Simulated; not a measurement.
# Na2Ho2S4, r2SCAN with spin-orbit coupling: a self-consistent calculation at fixed positions

Program: an electronic-structure code (development build), plane waves with its own PAW datasets. The cell is a known structure type with other elements put in, at an estimated volume. It was generated, and needn't be a real material.

## Input

Lengths are in Å, energies in eV and positions fractional. Keys for the starting density, mixing and convergence are left out.

```yaml
crystal:
  lattice:
    - [0.0, 6.76666, 0.0]
    - [-1.953368, 1.127776, 6.922706]
    - [1.953368, 1.127776, 6.922706]
  atoms:
    - { symbol: Na, position: [0.0, 0.0, 0.0] }
    - { symbol: Na, position: [0.5, 0.5, 0.5] }
    - { symbol: Ho, position: [0.25, 0.25, 0.25], spin: 4, spin_axis: [0.26829, 0.1549, 0.9508] }
    - { symbol: Ho, position: [0.75, 0.75, 0.75], spin: -4, spin_axis: [0.26829, 0.1549, 0.9508] }
    - { symbol: S, position: [0.3824, 0.8528, 0.8528] }
    - { symbol: S, position: [0.8824, 0.3528, 0.3528] }
    - { symbol: S, position: [0.1176, 0.6472, 0.6472] }
    - { symbol: S, position: [0.6176, 0.1472, 0.1472] }
kpoints:
  mp_grid: { grid: [3, 5, 5], shift: [0.0, 0.5, 0.5] }
magnetization:
  noncollinear: true
  spin_orbit: true
scf:
  occupations: { method: fermi_dirac }
hamiltonian:
  pseudopotentials: { kind: paw_fr }
  xc: r2scan
basis:
  ecutwfc: 500
```

## Result

- Free energy: -29237.5296 eV per cell, -3654.6912 eV per atom (its zero depends on the PAW datasets)
- Energy extrapolated to zero smearing: -29237.5295 eV per cell
- Valence electrons: 84
- k-points at the start of the run: 38
- Spin: spinor wavefunctions
- Total spin moment of the cell: about (0.0, 0.0, 0.0) μB

Electrons near each atom are the smooth valence density's integral over a sphere (radii in Å: Na 1.40, Ho 1.40, S 1.32). The spheres may overlap, only waves up to 11 Å⁻¹ are summed, and the values aren't ionic charges. The spin moments are the program's own, under a smooth weight round each atom that overlaps its neighbours', so an atom can show some of a neighbour's spin and they needn't add up to the total.

| Atom | Electrons | Spin moment (x, y, z), μB |
|---|---|---|
| Na 1 | 8.18 | 0.00, 0.00, 0.00 |
| Na 2 | 8.18 | 0.00, 0.00, 0.00 |
| Ho 3 | 18.84 | 1.01, 0.58, 3.59 |
| Ho 4 | 18.84 | -1.01, -0.58, -3.59 |
| S 5 | 5.48 | 0.00, 0.00, 0.01 |
| S 6 | 5.48 | 0.00, 0.00, -0.01 |
| S 7 | 5.48 | 0.00, 0.00, 0.01 |
| S 8 | 5.48 | 0.00, 0.00, -0.01 |

Long-wave Fourier components of the smooth valence density, as its integral over the cell times exp(-iG·r), in electrons:

| h k l | d, Å | Re | Im |
|---|---|---|---|
| 0 1 1 | 6.923 | -26.9 | 0.00 |
| 0 2 2 | 3.461 | 31.9 | 0.00 |
| 1 0 1 | 3.339 | -13.6 | 0.00 |
| 1 1 0 | 3.339 | -13.6 | 0.00 |
| 2 0 0 | 3.339 | -13.6 | 0.00 |
| 1 0 -1 | 3.217 | 29.8 | 0.00 |
| 1 -1 0 | 3.217 | 29.8 | 0.00 |
| 2 1 1 | 3.217 | 29.8 | 0.00 |
| 1 1 2 | 2.835 | 47.8 | 0.00 |
| 1 2 1 | 2.835 | 47.8 | 0.00 |
| 2 -1 -1 | 2.835 | 47.8 | 0.00 |
| 1 -2 -1 | 2.623 | -8.00 | 0.00 |
| 1 -1 -2 | 2.623 | -8.00 | 0.00 |
| 2 2 2 | 2.623 | -8.00 | 0.00 |

This state isn't known to be the ground state. An open f shell has many self-consistent states, and a run often ends in a higher one.
